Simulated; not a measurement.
# N2In4F2, a composed functional: a self-consistent calculation at fixed positions

Program: an electronic-structure code (development build), plane waves with its own PAW datasets. The cell is a known structure type with other elements put in, at an estimated volume, with no exact symmetry. It was generated, and needn't be a real material.

## Input

Lengths are in Å, energies in eV and positions fractional. Keys for the starting density, mixing and convergence are left out.

```yaml
crystal:
  lattice:
    - [0.00756236, 4.75593902, -0.06193239]
    - [4.76142704, 0.00756236, -0.00171191]
    - [2.38654727, 2.45603595, -5.74665883]
  atoms:
    - { symbol: "N", position: [0.511464, 0.47419, 0.011929] }
    - { symbol: "N", position: [0.235815, 0.737307, 0.506597] }
    - { symbol: In, position: [0.147789, 0.168371, 0.682384] }
    - { symbol: In, position: [0.898889, 0.40435, 0.176688] }
    - { symbol: In, position: [0.578672, 0.082869, 0.827888] }
    - { symbol: In, position: [0.824272, 0.825888, 0.342712] }
    - { symbol: F, position: [0.008033, 0.000682, 0.995372] }
    - { symbol: F, position: [0.728432, 0.236546, 0.517988] }
kpoints:
  mp_grid: { grid: [4, 4, 3], shift: [0.5, 0.5, 0.5] }
magnetization:
  spin_polarized: false
scf:
  occupations: { method: gaussian, width: 0.0184 }
  lower_state_search: "off"
hamiltonian:
  pseudopotentials: { kind: paw }
  xc: { exchange: { rpbe: 0.62, rpw86: 0.38 }, correlation: lda }
basis:
  ecutwfc: 420
```

## Result

- Free energy: -25123.0638 eV per cell, -3140.3830 eV per atom (its zero depends on the PAW datasets)
- Energy extrapolated to zero smearing: -25123.0636 eV per cell
- Valence electrons: 76
- k-points at the start of the run: 24
- Spin: not polarised

Electrons near each atom are the smooth valence density's integral over a sphere (radii in Å: N 1.02, In 1.40, F 0.96). The spheres may overlap, only waves up to 11 Å⁻¹ are summed, and the values aren't ionic charges.

| Atom | Electrons |
|---|---|
| N 1 | 4.46 |
| N 2 | 4.47 |
| In 3 | 12.10 |
| In 4 | 11.77 |
| In 5 | 12.15 |
| In 6 | 11.73 |
| F 7 | 6.97 |
| F 8 | 7.00 |

Long-wave Fourier components of the smooth valence density, as its integral over the cell times exp(-iG·r), in electrons:

| h k l | d, Å | Re | Im |
|---|---|---|---|
| 0 0 1 | 5.713 | -0.48 | 1.40 |
| 1 0 1 | 4.431 | 11.9 | -11.1 |
| 0 1 1 | 4.396 | 12.4 | 10.9 |
| 0 1 0 | 4.394 | 11.7 | -12.7 |
| 1 0 0 | 4.350 | 10.8 | 13.0 |
| 1 1 1 | 3.370 | 0.14 | -2.27 |
| 1 -1 0 | 3.359 | -0.16 | -0.78 |
| 1 0 2 | 3.011 | -12.0 | -11.4 |
| 0 1 2 | 2.975 | -13.8 | 15.3 |
| 0 1 -1 | 2.973 | -12.6 | -15.4 |
| 1 0 -1 | 2.936 | -13.0 | 9.98 |
| 1 1 2 | 2.927 | 3.40 | -0.15 |
| 1 -1 1 | 2.919 | 2.56 | -1.58 |
| 1 1 0 | 2.879 | 3.59 | 0.27 |

This state isn't known to be the ground state.
